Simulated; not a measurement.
# I4, PBE: a self-consistent calculation at fixed positions

Program: an electronic-structure code (development build), plane waves with its own PAW datasets. The cell matches entry 1010091 of the Crystallography Open Database, at 1.024 times its volume per atom.

## Input

Lengths are in Å, energies in eV and positions fractional. Keys for the starting density, mixing and convergence are left out.

```yaml
crystal:
  lattice:
    - [3.655853, 2.416239, 0.0]
    - [3.655853, -2.416239, 0.0]
    - [0.0, 0.0, -9.856443]
  atoms:
    - { symbol: I, position: [0.15, 0.85, 0.883] }
    - { symbol: I, position: [0.35, 0.65, 0.383] }
    - { symbol: I, position: [0.85, 0.15, 0.117] }
    - { symbol: I, position: [0.65, 0.35, 0.617] }
kpoints:
  mp_grid: { grid: [5, 5, 2], shift: [0.5, 0.5, 0.5] }
magnetization:
  spin_polarized: false
scf:
  occupations: { method: fermi_dirac }
  lower_state_search: "off"
hamiltonian:
  pseudopotentials: { kind: paw }
  xc: pbe
basis:
  ecutwfc: 420
```

## Result

- Free energy: -30051.4943 eV per cell, -7512.8736 eV per atom (its zero depends on the PAW datasets)
- Energy extrapolated to zero smearing: -30051.4936 eV per cell
- Valence electrons: 68
- k-points at the start of the run: 9
- Spin: not polarised

Electrons near each atom are the smooth valence density's integral over a sphere (radii in Å: I 1.40). The spheres may overlap, only waves up to 11 Å⁻¹ are summed, and the values aren't ionic charges.

| Atom | Electrons |
|---|---|
| I 1 | 14.99 |
| I 2 | 14.99 |
| I 3 | 14.99 |
| I 4 | 14.99 |

Long-wave Fourier components of the smooth valence density, as its integral over the cell times exp(-iG·r), in electrons:

| h k l | d, Å | Re | Im |
|---|---|---|---|
| 0 0 2 | 4.928 | 5.52 | 0.00 |
| 0 1 1 | 3.731 | 20.5 | 0.00 |
| 0 1 -1 | 3.731 | 20.5 | 0.00 |
| 1 0 1 | 3.731 | 20.5 | 0.00 |
| 1 0 -1 | 3.731 | 20.5 | 0.00 |
| 1 1 0 | 3.656 | 46.3 | 0.00 |
| 0 1 2 | 3.120 | -33.5 | 0.00 |
| 0 1 -2 | 3.120 | 33.5 | 0.00 |
| 1 0 2 | 3.120 | 33.5 | 0.00 |
| 1 0 -2 | 3.120 | -33.5 | 0.00 |
| 1 1 2 | 2.936 | 4.04 | 0.00 |
| 1 1 -2 | 2.936 | 4.04 | 0.00 |
| 0 1 3 | 2.547 | -12.3 | 0.00 |
| 0 1 -3 | 2.547 | -12.3 | 0.00 |

This state isn't known to be the ground state.
